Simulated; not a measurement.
# Cs2Pr2Hg2S6, a composed functional: a self-consistent calculation at fixed positions

Program: an electronic-structure code (development build), plane waves with its own PAW datasets. The cell is a known structure type with other elements put in, then strained and with its atoms displaced. It was generated, and needn't be a real material.

## Input

Lengths are in Å, energies in eV and positions fractional. Keys for the starting density, mixing and convergence are left out.

```yaml
crystal:
  lattice:
    - [4.28295, 0.054659, -0.01389]
    - [2.040006, -7.877689, -0.108283]
    - [0.036099, -0.141875, -11.166062]
  atoms:
    - { symbol: Cs, position: [0.732387, 0.520806, 0.749626] }
    - { symbol: Cs, position: [0.251969, 0.465833, 0.24785] }
    - { symbol: Pr, position: [0.998139, 0.991124, 0.007433] }
    - { symbol: Pr, position: [0.012286, 0.97441, 0.494146] }
    - { symbol: Hg, position: [0.468882, 0.092706, 0.751133] }
    - { symbol: Hg, position: [0.54962, 0.909613, 0.238495] }
    - { symbol: S, position: [0.403319, 0.235072, 0.953066] }
    - { symbol: S, position: [0.586344, 0.762273, 0.447176] }
    - { symbol: S, position: [0.616507, 0.765143, 0.045354] }
    - { symbol: S, position: [0.37341, 0.251009, 0.546689] }
    - { symbol: S, position: [0.029062, 0.871804, 0.730496] }
    - { symbol: S, position: [0.939668, 0.119603, 0.244193] }
kpoints:
  mp_grid: { grid: [4, 3, 2], shift: [0.5, 0.0, 0.0] }
magnetization:
  spin_polarized: false
scf:
  occupations: { method: cold, width: 0.0509 }
  lower_state_search: "off"
hamiltonian:
  pseudopotentials: { kind: paw }
  xc: { exchange: { pbe: 0.83, slater: 0.17 }, correlation: pbesol }
basis:
  ecutwfc: 420
```

## Result

- Free energy: -58010.5523 eV per cell, -4834.2127 eV per atom (its zero depends on the PAW datasets)
- Energy extrapolated to zero smearing: -58010.5379 eV per cell
- Valence electrons: 120
- k-points at the start of the run: 12
- Spin: not polarised

Electrons near each atom are the smooth valence density's integral over a sphere (radii in Å: Cs 1.40, Pr 1.40, Hg 1.40, S 1.32). The spheres may overlap, only waves up to 11 Å⁻¹ are summed, and the values aren't ionic charges.

| Atom | Electrons |
|---|---|
| Cs 1 | 6.67 |
| Cs 2 | 6.67 |
| Pr 3 | 10.37 |
| Pr 4 | 10.36 |
| Hg 5 | 18.56 |
| Hg 6 | 18.62 |
| S 7 | 5.24 |
| S 8 | 5.30 |
| S 9 | 5.32 |
| S 10 | 5.18 |
| S 11 | 5.26 |
| S 12 | 5.27 |

Long-wave Fourier components of the smooth valence density, as its integral over the cell times exp(-iG·r), in electrons:

| h k l | d, Å | Re | Im |
|---|---|---|---|
| 0 0 1 | 11.163 | 1.16 | -1.10 |
| 0 1 0 | 7.901 | 47.7 | 1.69 |
| 0 1 1 | 6.529 | 17.6 | -2.40 |
| 0 1 -1 | 6.373 | -14.5 | 0.48 |
| 0 0 2 | 5.582 | -20.7 | -3.82 |
| 0 1 2 | 4.615 | -2.75 | -0.25 |
| 0 1 -2 | 4.505 | -5.87 | 4.76 |
| 1 0 0 | 4.160 | -19.2 | 1.53 |
| 1 1 0 | 4.106 | -17.9 | 3.77 |
| 0 2 0 | 3.951 | 20.7 | 4.52 |
| 1 0 1 | 3.898 | 1.70 | 0.98 |
| 1 0 -1 | 3.898 | -4.71 | 3.35 |
| 1 1 1 | 3.870 | -8.98 | 0.38 |
| 1 1 -1 | 3.837 | 5.48 | -0.20 |

This state isn't known to be the ground state.
